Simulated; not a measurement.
# Sr2H2I2, r2SCAN: a self-consistent calculation at fixed positions

Program: an electronic-structure code (development build), plane waves with its own PAW datasets. The cell is a known structure type with other elements put in, at an estimated volume. It was generated, and needn't be a real material.

## Input

Lengths are in Å, energies in eV and positions fractional. Keys for the starting density, mixing and convergence are left out.

```yaml
crystal:
  lattice:
    - [4.78483, 0.0, 0.0]
    - [0.0, 4.78483, 0.0]
    - [0.0, 0.0, 7.796657]
  atoms:
    - { symbol: Sr, position: [0.0, 0.5, 0.19] }
    - { symbol: Sr, position: [0.5, 0.0, 0.81] }
    - { symbol: H, position: [0.0, 0.0, 0.0] }
    - { symbol: H, position: [0.5, 0.5, 0.0] }
    - { symbol: I, position: [0.0, 0.5, 0.68] }
    - { symbol: I, position: [0.5, 0.0, 0.32] }
kpoints:
  mp_grid: { grid: [4, 4, 3], shift: [0.0, 0.0, 0.0] }
magnetization:
  spin_polarized: false
scf:
  occupations: { method: fermi_dirac }
  lower_state_search: "off"
hamiltonian:
  pseudopotentials: { kind: paw }
  xc: r2scan
basis:
  ecutwfc: 500
```

## Result

- Free energy: -22205.6251 eV per cell, -3700.9375 eV per atom (its zero depends on the PAW datasets)
- Energy extrapolated to zero smearing: -22205.6251 eV per cell
- Valence electrons: 56
- k-points at the start of the run: 12
- Spin: not polarised

Electrons near each atom are the smooth valence density's integral over a sphere (radii in Å: Sr 1.40, H 0.66, I 1.40). The spheres may overlap, only waves up to 11 Å⁻¹ are summed, and the values aren't ionic charges.

| Atom | Electrons |
|---|---|
| Sr 1 | 7.89 |
| Sr 2 | 7.89 |
| H 3 | 0.61 |
| H 4 | 0.61 |
| I 5 | 15.14 |
| I 6 | 15.14 |

Long-wave Fourier components of the smooth valence density, as its integral over the cell times exp(-iG·r), in electrons:

| h k l | d, Å | Re | Im |
|---|---|---|---|
| 0 0 1 | 7.797 | -4.92 | 0.00 |
| 0 1 1 | 4.078 | 0.00 | -11.5 |
| 0 1 -1 | 4.078 | 0.00 | 11.5 |
| 1 0 1 | 4.078 | 0.00 | 11.5 |
| 1 0 -1 | 4.078 | 0.00 | -11.5 |
| 0 0 2 | 3.898 | -22.2 | 0.00 |
| 1 1 0 | 3.383 | -30.9 | 0.00 |
| 1 -1 0 | 3.383 | -30.9 | 0.00 |
| 1 1 1 | 3.104 | 7.06 | 0.00 |
| 1 1 -1 | 3.104 | 7.06 | 0.00 |
| 1 -1 1 | 3.104 | 7.06 | 0.00 |
| 1 -1 -1 | 3.104 | 7.06 | 0.00 |
| 0 1 2 | 3.022 | 0.00 | 22.1 |
| 0 1 -2 | 3.022 | 0.00 | -22.1 |

This state isn't known to be the ground state.
